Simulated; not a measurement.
# Cu2Si6C2H4, PBE: a self-consistent calculation at fixed positions

Program: an electronic-structure code (development build), plane waves with its own PAW datasets. The cell is a known structure type with other elements put in, at an estimated volume. It was generated, and needn't be a real material.

## Input

Lengths are in Å, energies in eV and positions fractional. Keys for the starting density, mixing and convergence are left out.

```yaml
crystal:
  lattice:
    - [3.644956, 0.0, 0.0]
    - [0.0, 6.645269, 0.0]
    - [-1.658771, 0.0, 7.936613]
  atoms:
    - { symbol: Cu, position: [0.5, 0.5, 0.5] }
    - { symbol: Cu, position: [0.5, 0.0, 0.5] }
    - { symbol: Si, position: [0.106, 0.75, 0.4409] }
    - { symbol: Si, position: [0.894, 0.25, 0.5591] }
    - { symbol: Si, position: [0.4246, 0.4397, 0.2293] }
    - { symbol: Si, position: [0.5754, 0.9397, 0.7707] }
    - { symbol: Si, position: [0.5754, 0.5603, 0.7707] }
    - { symbol: Si, position: [0.4246, 0.0603, 0.2293] }
    - { symbol: C, position: [0.4161, 0.25, 0.1517] }
    - { symbol: C, position: [0.5839, 0.75, 0.8483] }
    - { symbol: H, position: [0.399762, 0.25, 0.002705] }
    - { symbol: H, position: [0.600238, 0.75, 0.997295] }
    - { symbol: H, position: [0.048, 0.75, 0.317] }
    - { symbol: H, position: [0.952, 0.25, 0.683] }
kpoints:
  mp_grid: { grid: [5, 3, 3], shift: [0.5, 0.5, 0.5] }
magnetization:
  spin_polarized: false
scf:
  occupations: { method: fermi_dirac }
  lower_state_search: "off"
hamiltonian:
  pseudopotentials: { kind: paw }
  xc: pbe
basis:
  ecutwfc: 420
```

## Result

- Free energy: -17596.2354 eV per cell, -1256.8740 eV per atom (its zero depends on the PAW datasets)
- Energy extrapolated to zero smearing: -17596.1183 eV per cell
- Valence electrons: 74
- k-points at the start of the run: 16
- Spin: not polarised

Electrons near each atom are the smooth valence density's integral over a sphere (radii in Å: Cu 1.40, Si 1.40, C 1.06, H 0.66). The spheres may overlap, only waves up to 11 Å⁻¹ are summed, and the values aren't ionic charges.

| Atom | Electrons |
|---|---|
| Cu 1 | 19.29 |
| Cu 2 | 19.29 |
| Si 3 | 4.13 |
| Si 4 | 4.13 |
| Si 5 | 4.58 |
| Si 6 | 4.58 |
| Si 7 | 4.58 |
| Si 8 | 4.58 |
| C 9 | 4.97 |
| C 10 | 4.97 |
| H 11 | 0.70 |
| H 12 | 0.70 |
| H 13 | 1.09 |
| H 14 | 1.09 |

Long-wave Fourier components of the smooth valence density, as its integral over the cell times exp(-iG·r), in electrons:

| h k l | d, Å | Re | Im |
|---|---|---|---|
| 0 0 1 | 7.937 | -35.5 | 0.00 |
| 0 1 1 | 5.095 | -5.80 | 0.00 |
| 0 1 -1 | 5.095 | 5.80 | 0.00 |
| 0 0 2 | 3.968 | 26.0 | 0.00 |
| 1 0 0 | 3.568 | -39.0 | 0.00 |
| 1 0 -1 | 3.536 | 29.9 | 0.00 |
| 0 1 2 | 3.407 | -9.19 | 0.00 |
| 0 1 -2 | 3.407 | 9.19 | 0.00 |
| 0 2 0 | 3.323 | 22.7 | 0.00 |
| 1 1 0 | 3.143 | -2.16 | 0.00 |
| 1 -1 0 | 3.143 | 2.16 | 0.00 |
| 1 1 -1 | 3.122 | -11.5 | 0.00 |
| 1 -1 -1 | 3.122 | 11.5 | 0.00 |
| 0 2 1 | 3.065 | -30.8 | 0.00 |

This state isn't known to be the ground state.
